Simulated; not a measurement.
# Cd6P2Br6, r2SCAN: a self-consistent calculation at fixed positions

Program: an electronic-structure code (development build), plane waves with its own PAW datasets. The cell is a known structure type with other elements put in, at an estimated volume. It was generated, and needn't be a real material.

## Input

Lengths are in Å, energies in eV and positions fractional. Keys for the starting density, mixing and convergence are left out.

```yaml
crystal:
  lattice:
    - [3.892215, 6.741513, 0.0]
    - [-3.892215, 6.741513, 0.0]
    - [0.0, 0.0, 7.274511]
  atoms:
    - { symbol: Cd, position: [0.0, 0.0, 0.5] }
    - { symbol: Cd, position: [0.5, 0.5, 0.0] }
    - { symbol: Cd, position: [0.0, 0.5, 0.0] }
    - { symbol: Cd, position: [0.5, 0.0, 0.0] }
    - { symbol: Cd, position: [0.3333, 0.3334, 0.4935] }
    - { symbol: Cd, position: [0.6667, 0.6666, 0.5065] }
    - { symbol: P, position: [0.3333, 0.3334, 0.8403] }
    - { symbol: P, position: [0.6667, 0.6666, 0.1597] }
    - { symbol: Br, position: [0.1669, 0.1655, 0.3316] }
    - { symbol: Br, position: [0.6676, 0.1669, 0.3316] }
    - { symbol: Br, position: [0.1655, 0.6676, 0.3316] }
    - { symbol: Br, position: [0.8331, 0.8345, 0.6684] }
    - { symbol: Br, position: [0.3324, 0.8331, 0.6684] }
    - { symbol: Br, position: [0.8345, 0.3324, 0.6684] }
kpoints:
  mp_grid: { grid: [3, 3, 3], shift: [0.0, 0.0, 0.0] }
magnetization:
  spin_polarized: false
scf:
  occupations: { method: fermi_dirac }
  lower_state_search: "off"
hamiltonian:
  pseudopotentials: { kind: paw }
  xc: r2scan
basis:
  ecutwfc: 500
```

## Result

- Free energy: -67892.8139 eV per cell, -4849.4867 eV per atom (its zero depends on the PAW datasets)
- Energy extrapolated to zero smearing: -67892.8139 eV per cell
- Valence electrons: 172
- k-points at the start of the run: 14
- Spin: not polarised

Electrons near each atom are the smooth valence density's integral over a sphere (radii in Å: Cd 1.40, P 1.39, Br 1.40). The spheres may overlap, only waves up to 11 Å⁻¹ are summed, and the values aren't ionic charges.

| Atom | Electrons |
|---|---|
| Cd 1 | 18.93 |
| Cd 2 | 18.67 |
| Cd 3 | 18.67 |
| Cd 4 | 18.67 |
| Cd 5 | 18.80 |
| Cd 6 | 18.80 |
| P 7 | 4.53 |
| P 8 | 4.53 |
| Br 9 | 6.22 |
| Br 10 | 6.23 |
| Br 11 | 6.22 |
| Br 12 | 6.22 |
| Br 13 | 6.23 |
| Br 14 | 6.22 |

Long-wave Fourier components of the smooth valence density, as its integral over the cell times exp(-iG·r), in electrons:

| h k l | d, Å | Re | Im |
|---|---|---|---|
| 0 0 1 | 7.274 | -13.1 | 0.00 |
| 0 1 0 | 6.742 | -16.4 | 0.00 |
| 1 0 0 | 6.742 | -16.4 | 0.00 |
| 1 1 0 | 6.742 | -16.4 | 0.00 |
| 0 1 1 | 4.945 | -24.9 | 0.00 |
| 0 1 -1 | 4.945 | -17.8 | 0.00 |
| 1 0 1 | 4.945 | -24.9 | 0.00 |
| 1 0 -1 | 4.945 | -17.8 | 0.00 |
| 1 1 1 | 4.945 | -17.8 | 0.00 |
| 1 1 -1 | 4.945 | -24.9 | 0.00 |
| 1 -1 0 | 3.892 | 28.0 | 0.00 |
| 1 2 0 | 3.892 | 28.0 | 0.00 |
| 2 1 0 | 3.892 | 28.0 | 0.00 |
| 0 0 2 | 3.637 | 75.6 | 0.00 |

This state isn't known to be the ground state.
